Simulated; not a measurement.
# N8Be4Si4, PBE: a self-consistent calculation at fixed positions

Program: an electronic-structure code (development build), plane waves with its own PAW datasets. The cell is strained, with displaced atoms. It was generated, and needn't be a real material.

## Input

Lengths are in Å, energies in eV and positions fractional. Keys for the starting density, mixing and convergence are left out.

```yaml
crystal:
  lattice:
    - [5.004385, 0.018651, 0.011798]
    - [0.021537, 5.646842, -0.00469]
    - [0.01108, -0.003814, 4.742518]
  atoms:
    - { symbol: "N", position: [0.076235, 0.134558, 0.354031] }
    - { symbol: "N", position: [0.925633, 0.89729, 0.892867] }
    - { symbol: "N", position: [0.420564, 0.615679, 0.893634] }
    - { symbol: "N", position: [0.581092, 0.36114, 0.364393] }
    - { symbol: Be, position: [0.097145, 0.626487, 0.990146] }
    - { symbol: Be, position: [0.923991, 0.388538, 0.489525] }
    - { symbol: Be, position: [0.420554, 0.115554, 0.51282] }
    - { symbol: Be, position: [0.586822, 0.855558, 0.996192] }
    - { symbol: "N", position: [0.083042, 0.632975, 0.373121] }
    - { symbol: "N", position: [0.91881, 0.384506, 0.869242] }
    - { symbol: "N", position: [0.410701, 0.113862, 0.873833] }
    - { symbol: "N", position: [0.578473, 0.880207, 0.389732] }
    - { symbol: Si, position: [0.089115, 0.122065, 0.991347] }
    - { symbol: Si, position: [0.922629, 0.894333, 0.489941] }
    - { symbol: Si, position: [0.401909, 0.620376, 0.48267] }
    - { symbol: Si, position: [0.590509, 0.368417, 0.987208] }
kpoints:
  mp_grid: { grid: [4, 3, 4], shift: [0.0, 0.0, 0.0] }
magnetization:
  spin_polarized: false
scf:
  occupations: { method: tetrahedron }
  lower_state_search: "off"
hamiltonian:
  pseudopotentials: { kind: paw }
  xc: pbe
basis:
  ecutwfc: 420
```

## Result

- Free energy: -6003.9181 eV per cell, -375.2449 eV per atom (its zero depends on the PAW datasets)
- Valence electrons: 64
- k-points at the start of the run: 26
- Spin: not polarised

Electrons near each atom are the smooth valence density's integral over a sphere (radii in Å: N 1.02, Be 1.31, Si 1.40). The spheres may overlap, only waves up to 11 Å⁻¹ are summed, and the values aren't ionic charges.

| Atom | Electrons |
|---|---|
| N 1 | 5.33 |
| N 2 | 5.32 |
| N 3 | 5.29 |
| N 4 | 5.21 |
| Be 5 | 3.41 |
| Be 6 | 3.38 |
| Be 7 | 3.57 |
| Be 8 | 3.28 |
| N 9 | 5.34 |
| N 10 | 5.26 |
| N 11 | 5.31 |
| N 12 | 5.25 |
| Si 13 | 6.27 |
| Si 14 | 5.31 |
| Si 15 | 5.25 |
| Si 16 | 5.65 |

Long-wave Fourier components of the smooth valence density, as the integral over the cell of the density times exp(-iG·r), in electrons:

| h k l | d, Å | Re | Im |
|---|---|---|---|
| 0 1 0 | 5.647 | 0.79 | -0.78 |
| 1 0 0 | 5.004 | 0.31 | -0.65 |
| 0 0 1 | 4.742 | 1.00 | -0.91 |
| 1 1 0 | 3.759 | 2.45 | -0.08 |
| 1 -1 0 | 3.731 | 1.25 | 0.23 |
| 0 1 -1 | 3.635 | -0.26 | -1.89 |
| 0 1 1 | 3.629 | -0.01 | -1.76 |
| 1 0 1 | 3.450 | 0.29 | -0.64 |
| 1 0 -1 | 3.434 | 0.42 | -0.09 |
| 1 1 1 | 2.950 | 1.80 | -1.95 |
| 1 1 -1 | 2.942 | 0.47 | -0.36 |
| 1 -1 1 | 2.939 | 1.60 | -1.05 |
| 1 -1 -1 | 2.926 | 1.37 | -0.30 |
| 0 2 0 | 2.823 | 1.38 | -0.23 |

This state isn't known to be the ground state.
